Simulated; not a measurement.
# Eu2MoH6, r2SCAN: a self-consistent calculation at fixed positions

Program: an electronic-structure code (development build), plane waves with its own PAW datasets. The cell is a known structure type with other elements put in, at an estimated volume. It was generated, and needn't be a real material.

## Input

Lengths are in Å, energies in eV and positions fractional. Keys for the starting density, mixing and convergence are left out.

```yaml
crystal:
  lattice:
    - [5.50573357, 0.0, 0.0]
    - [-2.75286679, 4.76810868, 0.0]
    - [0.0, 0.0, 4.10001415]
  atoms:
    - { symbol: Eu, position: [0.3333, 0.6667, 0.2641] }
    - { symbol: Eu, position: [0.6667, 0.3333, 0.7359] }
    - { symbol: Mo, position: [0.0, 0.0, 0.0] }
    - { symbol: H, position: [0.8221, 0.1779, 0.243] }
    - { symbol: H, position: [0.8221, 0.6442, 0.243] }
    - { symbol: H, position: [0.3558, 0.1779, 0.243] }
    - { symbol: H, position: [0.1779, 0.8221, 0.757] }
    - { symbol: H, position: [0.6442, 0.8221, 0.757] }
    - { symbol: H, position: [0.1779, 0.3558, 0.757] }
kpoints:
  mp_grid: { grid: [4, 4, 5], shift: [0.0, 0.0, 0.0] }
magnetization:
  spin_polarized: true
scf:
  occupations: { method: fermi_dirac }
hamiltonian:
  pseudopotentials: { kind: paw }
  xc: r2scan
basis:
  ecutwfc: 500
```

## Result

- Free energy: -22626.9912 eV per cell, -2514.1101 eV per atom (its zero depends on the PAW datasets)
- Energy extrapolated to zero smearing: -22626.9113 eV per cell
- Valence electrons: 54
- k-points at the start of the run: 27
- Spin: collinear
- Total spin moment of the cell: about 12.0 μB

Electrons near each atom are the smooth valence density's integral over a sphere (radii in Å: Eu 1.40, Mo 1.40, H 0.66). The spheres may overlap, only waves up to 11 Å⁻¹ are summed, and the values aren't ionic charges. The spin moments are the program's own, from other spheres that don't overlap.

| Atom | Electrons | Spin moment, μB |
|---|---|---|
| Eu 1 | 14.77 | 6.62 |
| Eu 2 | 14.77 | 6.62 |
| Mo 3 | 12.53 | -0.86 |
| H 4 | 0.66 | -0.02 |
| H 5 | 0.66 | -0.02 |
| H 6 | 0.66 | -0.02 |
| H 7 | 0.66 | -0.02 |
| H 8 | 0.66 | -0.02 |
| H 9 | 0.66 | -0.02 |

Long-wave Fourier components of the smooth valence density, as its integral over the cell times exp(-iG·r), in electrons:

| h k l | d, Å | Re | Im |
|---|---|---|---|
| 0 1 0 | 4.768 | -1.72 | 0.00 |
| 1 0 0 | 4.768 | -1.72 | 0.00 |
| 1 -1 0 | 4.768 | -1.74 | 0.00 |
| 0 0 1 | 4.100 | 8.15 | 0.00 |
| 0 1 1 | 3.109 | 24.6 | 0.00 |
| 0 1 -1 | 3.109 | -6.95 | 0.00 |
| 1 0 1 | 3.109 | -6.95 | 0.00 |
| 1 0 -1 | 3.109 | 24.6 | 0.00 |
| 1 -1 1 | 3.109 | 24.6 | 0.00 |
| 1 -1 -1 | 3.109 | -6.94 | 0.00 |
| 1 1 0 | 2.753 | 23.6 | 0.00 |
| 1 -2 0 | 2.753 | 23.6 | 0.00 |
| 2 -1 0 | 2.753 | 23.6 | 0.00 |
| 0 2 0 | 2.384 | -3.84 | 0.00 |

This state isn't known to be the ground state.
